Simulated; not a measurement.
# Ga4Ho2Li2, PBE +U: a self-consistent calculation at fixed positions

Program: an electronic-structure code (development build), plane waves with its own PAW datasets. The cell is a known structure type with other elements put in, at an estimated volume. It was generated, and needn't be a real material.

## Input

Lengths are in Å, energies in eV and positions fractional. Keys for the starting density, mixing and convergence are left out.

```yaml
crystal:
  lattice:
    - [0.0, 4.79058648, 0.0]
    - [4.79058648, 0.0, 0.0]
    - [2.39529324, 2.39529324, -5.4061256]
  atoms:
    - { symbol: Ga, position: [0.219, 0.219, 0.562] }
    - { symbol: Ga, position: [0.969, 0.469, 0.062] }
    - { symbol: Ga, position: [0.531, 0.031, 0.938] }
    - { symbol: Ga, position: [0.781, 0.781, 0.438] }
    - { symbol: Ho, position: [0.0, 0.0, 0.0], spin: 4.0 }
    - { symbol: Ho, position: [0.75, 0.25, 0.5], spin: -4.0 }
    - { symbol: Li, position: [0.5, 0.5, 0.0] }
    - { symbol: Li, position: [0.25, 0.75, 0.5] }
kpoints:
  mp_grid: { grid: [4, 4, 4], shift: [0.0, 0.0, 0.5] }
magnetization:
  spin_polarized: true
scf:
  occupations: { method: fermi_dirac, width: 0.0219 }
hamiltonian:
  pseudopotentials: { kind: paw }
  xc: pbe
  hubbard:
    projectors: all-electron-ortho-atomic
    sites: [{ species: Ho, l: f, u: 7.9, j: 0.85 }]
basis:
  ecutwfc: 420
```

## Result

- Free energy: -38172.8401 eV per cell, -4771.6050 eV per atom (its zero depends on the PAW datasets)
- Energy extrapolated to zero smearing: -38172.8381 eV per cell
- Valence electrons: 100
- k-points at the start of the run: 32 (the crystal's symmetry wasn't imposed)
- Spin: collinear
- Total spin moment of the cell: about 0.0 μB

Electrons near each atom are the smooth valence density's integral over a sphere (radii in Å: Ga 1.40, Ho 1.40, Li 1.40). The spheres may overlap, only waves up to 11 Å⁻¹ are summed, and the values aren't ionic charges. The spin moments are the program's own, from other spheres that don't overlap.

| Atom | Electrons | Spin moment, μB |
|---|---|---|
| Ga 1 | 12.60 | -0.01 |
| Ga 2 | 12.60 | 0.01 |
| Ga 3 | 12.60 | 0.01 |
| Ga 4 | 12.60 | -0.01 |
| Ho 5 | 19.75 | 4.04 |
| Ho 6 | 19.75 | -4.04 |
| Li 7 | 3.01 | 0.00 |
| Li 8 | 3.01 | 0.00 |

Long-wave Fourier components of the smooth valence density, as its integral over the cell times exp(-iG·r), in electrons:

| h k l | d, Å | Re | Im |
|---|---|---|---|
| 0 1 0 | 4.380 | 18.5 | -18.5 |
| 0 1 1 | 4.380 | 18.5 | 18.5 |
| 1 0 0 | 4.380 | 18.5 | 18.5 |
| 1 0 1 | 4.380 | 18.5 | -18.5 |
| 0 1 2 | 2.880 | 1.37 | -1.37 |
| 0 1 -1 | 2.880 | 1.37 | 1.37 |
| 1 0 2 | 2.880 | 1.37 | 1.37 |
| 1 0 -1 | 2.880 | 1.37 | -1.37 |
| 1 1 0 | 2.870 | -3.02 | 0.00 |
| 1 1 2 | 2.870 | -3.02 | 0.00 |
| 1 -1 1 | 2.870 | -3.02 | 0.00 |
| 1 -1 -1 | 2.870 | -3.02 | 0.00 |
| 0 0 2 | 2.703 | 52.4 | 0.00 |
| 0 2 1 | 2.395 | 57.0 | 0.00 |

This state isn't known to be the ground state. An open f shell has many self-consistent states, and a run often ends in a higher one.
